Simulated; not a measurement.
# F11K2Nb2, PBE: a self-consistent calculation at fixed positions

Program: an electronic-structure code (development build), plane waves with its own PAW datasets. The cell is a crystal's, with a point defect. It was generated, and needn't be a real material.

## Input

Lengths are in Å, energies in eV and positions fractional. Keys for the starting density, mixing and convergence are left out.

```yaml
crystal:
  lattice:
    - [5.388707, -0.037321, -0.024864]
    - [-0.037321, 5.253142, 0.058968]
    - [-0.04824, 0.114406, 10.015479]
  atoms:
    - { symbol: F, position: [0.277335, 0.132425, 0.110348] }
    - { symbol: F, position: [0.124844, 0.713746, 0.888879] }
    - { symbol: F, position: [0.721145, 0.862762, 0.111575] }
    - { symbol: F, position: [0.848369, 0.287165, 0.881694] }
    - { symbol: F, position: [0.72004, 0.124656, 0.611801] }
    - { symbol: F, position: [0.27713, 0.885353, 0.608954] }
    - { symbol: F, position: [0.144613, 0.269641, 0.394396] }
    - { symbol: F, position: [0.281424, 0.703561, 0.246146] }
    - { symbol: F, position: [0.712938, 0.70004, 0.747597] }
    - { symbol: F, position: [0.721572, 0.306399, 0.242159] }
    - { symbol: F, position: [0.278765, 0.287528, 0.745501] }
    - { symbol: K, position: [0.495043, 0.509355, 0.994709] }
    - { symbol: K, position: [0.494616, 0.507694, 0.508077] }
    - { symbol: Nb, position: [0.001813, 0.986572, 0.24796] }
    - { symbol: Nb, position: [0.014574, 0.988018, 0.75274] }
kpoints:
  mp_grid: { grid: [4, 4, 2], shift: [0.5, 0.5, 0.0] }
magnetization:
  spin_polarized: false
scf:
  occupations: { method: fermi_dirac }
  lower_state_search: "off"
hamiltonian:
  pseudopotentials: { kind: paw }
  xc: pbe
basis:
  ecutwfc: 420
```

## Result

- Free energy: -21079.8872 eV per cell, -1405.3258 eV per atom (its zero depends on the PAW datasets)
- Energy extrapolated to zero smearing: -21079.7557 eV per cell
- Valence electrons: 121
- k-points at the start of the run: 16
- Spin: not polarised

Electrons near each atom are the smooth valence density's integral over a sphere (radii in Å: F 0.96, K 1.40, Nb 1.40). The spheres may overlap, only waves up to 11 Å⁻¹ are summed, and the values aren't ionic charges.

| Atom | Electrons |
|---|---|
| F 1 | 6.60 |
| F 2 | 6.63 |
| F 3 | 6.62 |
| F 4 | 6.60 |
| F 5 | 6.61 |
| F 6 | 6.63 |
| F 7 | 6.61 |
| F 8 | 6.61 |
| F 9 | 6.62 |
| F 10 | 6.60 |
| F 11 | 6.63 |
| K 12 | 7.86 |
| K 13 | 7.83 |
| Nb 14 | 10.74 |
| Nb 15 | 10.80 |

Long-wave Fourier components of the smooth valence density, as its integral over the cell times exp(-iG·r), in electrons:

| h k l | d, Å | Re | Im |
|---|---|---|---|
| 0 0 1 | 10.013 | 5.54 | 5.54 |
| 1 0 0 | 5.388 | 7.83 | -5.99 |
| 0 1 0 | 5.252 | 11.8 | -4.69 |
| 0 0 2 | 5.007 | -23.2 | -8.23 |
| 1 0 -1 | 4.763 | 6.52 | 2.68 |
| 1 0 1 | 4.727 | 0.30 | 6.85 |
| 0 1 1 | 4.695 | -5.26 | 4.67 |
| 0 1 -1 | 4.608 | 1.07 | 6.45 |
| 1 -1 0 | 3.787 | 20.5 | 1.51 |
| 1 1 0 | 3.735 | 27.3 | -4.02 |
| 1 0 -2 | 3.685 | -25.7 | -17.3 |
| 0 1 2 | 3.665 | -12.3 | -20.8 |
| 1 0 2 | 3.651 | -17.2 | 14.6 |
| 0 1 -2 | 3.584 | -22.7 | 17.6 |

This state isn't known to be the ground state.
